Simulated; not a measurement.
# Br5Ti2Cs2, a composed functional: a self-consistent calculation at fixed positions

Program: an electronic-structure code (development build), plane waves with its own PAW datasets. The cell is a crystal's, with a point defect. It was generated, and needn't be a real material.

## Input

Lengths are in Å, energies in eV and positions fractional. Keys for the starting density, mixing and convergence are left out.

```yaml
crystal:
  lattice:
    - [3.944992, 6.418908, -0.00965]
    - [-3.751982, 6.307474, 0.19139]
    - [-0.16693, 0.087125, 6.25944]
  atoms:
    - { symbol: Br, position: [0.834718, 0.333743, 0.741417] }
    - { symbol: Br, position: [0.679164, 0.167387, 0.252745] }
    - { symbol: Br, position: [0.830196, 0.833081, 0.754784] }
    - { symbol: Br, position: [0.159948, 0.681857, 0.237477] }
    - { symbol: Br, position: [0.347912, 0.821993, 0.735248] }
    - { symbol: Ti, position: [0.998679, 0.00686, 0.98925] }
    - { symbol: Ti, position: [0.980297, 0.000805, 0.489916] }
    - { symbol: Cs, position: [0.344895, 0.325944, 0.753488] }
    - { symbol: Cs, position: [0.662576, 0.675326, 0.254468] }
kpoints:
  mp_grid: { grid: [3, 3, 3], shift: [0.0, 0.0, 0.0] }
magnetization:
  spin_polarized: false
scf:
  occupations: { method: fermi_dirac }
  lower_state_search: "off"
hamiltonian:
  pseudopotentials: { kind: paw }
  xc: { exchange: r2scan, correlation: pbe }
basis:
  ecutwfc: 500
```

## Result

- Free energy: -30353.2103 eV per cell, -3372.5789 eV per atom (its zero depends on the PAW datasets)
- Energy extrapolated to zero smearing: -30353.0695 eV per cell
- Valence electrons: 77
- k-points at the start of the run: 14
- Spin: not polarised

Electrons near each atom are the smooth valence density's integral over a sphere (radii in Å: Br 1.40, Ti 1.40, Cs 1.40). The spheres may overlap, only waves up to 11 Å⁻¹ are summed, and the values aren't ionic charges.

| Atom | Electrons |
|---|---|
| Br 1 | 6.19 |
| Br 2 | 6.22 |
| Br 3 | 6.21 |
| Br 4 | 6.20 |
| Br 5 | 6.14 |
| Ti 6 | 10.69 |
| Ti 7 | 10.71 |
| Cs 8 | 6.69 |
| Cs 9 | 6.69 |

Long-wave Fourier components of the smooth valence density, as its integral over the cell times exp(-iG·r), in electrons:

| h k l | d, Å | Re | Im |
|---|---|---|---|
| 1 0 0 | 6.670 | 16.7 | 7.24 |
| 0 1 0 | 6.490 | 17.8 | 4.99 |
| 1 1 0 | 6.359 | 23.1 | 5.32 |
| 0 0 1 | 6.251 | -0.36 | 5.71 |
| 0 1 1 | 4.644 | 5.13 | 1.41 |
| 1 0 -1 | 4.633 | -4.31 | -2.64 |
| 1 1 1 | 4.525 | 2.85 | -3.06 |
| 1 0 1 | 4.492 | 5.22 | -0.24 |
| 1 1 -1 | 4.394 | -3.18 | 2.59 |
| 0 1 -1 | 4.373 | -5.18 | -1.77 |
| 1 -1 0 | 3.843 | 13.7 | 1.94 |
| 2 1 0 | 3.761 | 21.1 | 2.14 |
| 1 2 0 | 3.665 | 20.9 | 0.38 |
| 1 -1 -1 | 3.355 | 0.55 | -4.09 |

This state isn't known to be the ground state.
